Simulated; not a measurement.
# N4Zn4O2, a composed functional: a self-consistent calculation at fixed positions

Program: an electronic-structure code (development build), plane waves with its own PAW datasets. The cell is a known structure type with other elements put in, at an estimated volume, with no exact symmetry. It was generated, and needn't be a real material.

## Input

Lengths are in Å, energies in eV and positions fractional. Keys for the starting density, mixing and convergence are left out.

```yaml
crystal:
  lattice:
    - [-2.78898558, 2.79014993, 3.44881539]
    - [2.82067642, -2.86806828, 3.53742267]
    - [2.81880575, 2.89788845, -3.51180388]
  atoms:
    - { symbol: "N", position: [0.339926, 0.835448, 0.163487] }
    - { symbol: "N", position: [0.894598, 0.708192, 0.551493] }
    - { symbol: "N", position: [0.680227, 0.144631, 0.843491] }
    - { symbol: "N", position: [0.156364, 0.350086, 0.507639] }
    - { symbol: Zn, position: [0.900104, 0.398044, 0.273944] }
    - { symbol: Zn, position: [0.407939, 0.136694, 0.504883] }
    - { symbol: Zn, position: [0.14941, 0.656841, 0.783755] }
    - { symbol: Zn, position: [0.614995, 0.868149, 0.492875] }
    - { symbol: O, position: [0.244962, 0.250994, 0.993351] }
    - { symbol: O, position: [0.757711, 0.763572, 0.000461] }
kpoints:
  mp_grid: { grid: [4, 4, 5], shift: [0.5, 0.5, 0.0] }
magnetization:
  spin_polarized: false
scf:
  occupations: { method: fermi_dirac }
  lower_state_search: "off"
hamiltonian:
  pseudopotentials: { kind: paw }
  xc: { exchange: rpbe, correlation: lda }
basis:
  ecutwfc: 420
```

## Result

- Free energy: -16121.8615 eV per cell, -1612.1862 eV per atom (its zero depends on the PAW datasets)
- Energy extrapolated to zero smearing: -16121.6719 eV per cell
- Valence electrons: 80
- k-points at the start of the run: 40
- Spin: not polarised

Electrons near each atom are the smooth valence density's integral over a sphere (radii in Å: N 1.02, Zn 1.40, O 0.95). The spheres may overlap, only waves up to 11 Å⁻¹ are summed, and the values aren't ionic charges.

| Atom | Electrons |
|---|---|
| N 1 | 5.54 |
| N 2 | 5.38 |
| N 3 | 5.20 |
| N 4 | 5.33 |
| Zn 5 | 14.00 |
| Zn 6 | 13.38 |
| Zn 7 | 14.72 |
| Zn 8 | 13.90 |
| O 9 | 5.29 |
| O 10 | 5.29 |

Long-wave Fourier components of the smooth valence density, as its integral over the cell times exp(-iG·r), in electrons:

| h k l | d, Å | Re | Im |
|---|---|---|---|
| 0 1 -1 | 4.459 | 1.73 | 0.18 |
| 0 1 0 | 4.408 | 1.41 | 3.07 |
| 1 0 -1 | 4.368 | 1.12 | -1.84 |
| 1 0 0 | 4.363 | 0.21 | -1.72 |
| 0 0 1 | 4.026 | -11.7 | 1.33 |
| 1 -1 0 | 3.983 | -15.2 | 1.24 |
| 1 1 -1 | 3.492 | 41.0 | -4.61 |
| 1 -1 1 | 2.843 | 4.76 | 1.29 |
| 1 -1 -1 | 2.820 | 2.01 | -0.50 |
| 0 2 -1 | 2.655 | -25.1 | 1.95 |
| 1 1 -2 | 2.650 | -25.3 | 2.39 |
| 1 1 0 | 2.626 | -25.6 | 3.57 |
| 2 0 -1 | 2.598 | -31.5 | 3.25 |
| 0 1 -2 | 2.408 | 11.8 | 0.47 |

This state isn't known to be the ground state.
